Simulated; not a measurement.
# YGa4Ti2, a composed functional: a self-consistent calculation at fixed positions

Program: an electronic-structure code (development build), plane waves with its own PAW datasets. The cell matches entry 1522456 of the Crystallography Open Database, at 1.022 times its volume per atom.

## Input

Lengths are in Å, energies in eV and positions fractional. Keys for the starting density, mixing and convergence are left out.

```yaml
crystal:
  lattice:
    - [-3.380433, 3.380433, 2.761963]
    - [3.380433, -3.380433, 2.761963]
    - [3.380433, 3.380433, -2.761963]
  atoms:
    - { symbol: "Y", position: [0.0, 0.0, 0.0] }
    - { symbol: Ga, position: [0.303, 0.303, 0.606] }
    - { symbol: Ga, position: [0.303, 0.697, 0.0] }
    - { symbol: Ga, position: [0.697, 0.697, 0.394] }
    - { symbol: Ga, position: [0.697, 0.303, 0.0] }
    - { symbol: Ti, position: [0.75, 0.25, 0.5] }
    - { symbol: Ti, position: [0.25, 0.75, 0.5] }
kpoints:
  mp_grid: { grid: [4, 4, 4], shift: [0.5, 0.5, 0.5] }
magnetization:
  spin_polarized: false
scf:
  occupations: { method: fermi_dirac }
  lower_state_search: "off"
hamiltonian:
  pseudopotentials: { kind: paw }
  xc: { exchange: { rpbe: 0.57, pbe: 0.43 }, correlation: pbe }
basis:
  ecutwfc: 420
```

## Result

- Free energy: -24005.4797 eV per cell, -3429.3542 eV per atom (its zero depends on the PAW datasets)
- Energy extrapolated to zero smearing: -24005.3843 eV per cell
- Valence electrons: 87
- k-points at the start of the run: 11
- Spin: not polarised

Electrons near each atom are the smooth valence density's integral over a sphere (radii in Å: Y 1.40, Ga 1.40, Ti 1.40). The spheres may overlap, only waves up to 11 Å⁻¹ are summed, and the values aren't ionic charges.

| Atom | Electrons |
|---|---|
| Y 1 | 8.83 |
| Ga 2 | 12.20 |
| Ga 3 | 12.20 |
| Ga 4 | 12.20 |
| Ga 5 | 12.20 |
| Ti 6 | 10.86 |
| Ti 7 | 10.86 |

Long-wave Fourier components of the smooth valence density, as its integral over the cell times exp(-iG·r), in electrons:

| h k l | d, Å | Re | Im |
|---|---|---|---|
| 0 0 1 | 4.781 | -6.74 | 0.00 |
| 1 -1 0 | 4.781 | -6.74 | 0.00 |
| 0 1 0 | 4.278 | -6.57 | 0.00 |
| 0 1 -1 | 4.278 | -6.57 | 0.00 |
| 1 0 0 | 4.278 | -6.57 | 0.00 |
| 1 0 -1 | 4.278 | -6.57 | 0.00 |
| 1 -1 1 | 3.380 | -8.56 | 0.00 |
| 1 -1 -1 | 3.380 | -8.56 | 0.00 |
| 1 1 -1 | 2.762 | 26.2 | 0.00 |
| 0 1 1 | 2.652 | 13.1 | 0.00 |
| 0 1 -2 | 2.652 | 13.1 | 0.00 |
| 1 0 1 | 2.652 | 13.1 | 0.00 |
| 1 0 -2 | 2.652 | 13.1 | 0.00 |
| 1 -2 0 | 2.652 | 13.1 | 0.00 |

This state isn't known to be the ground state.
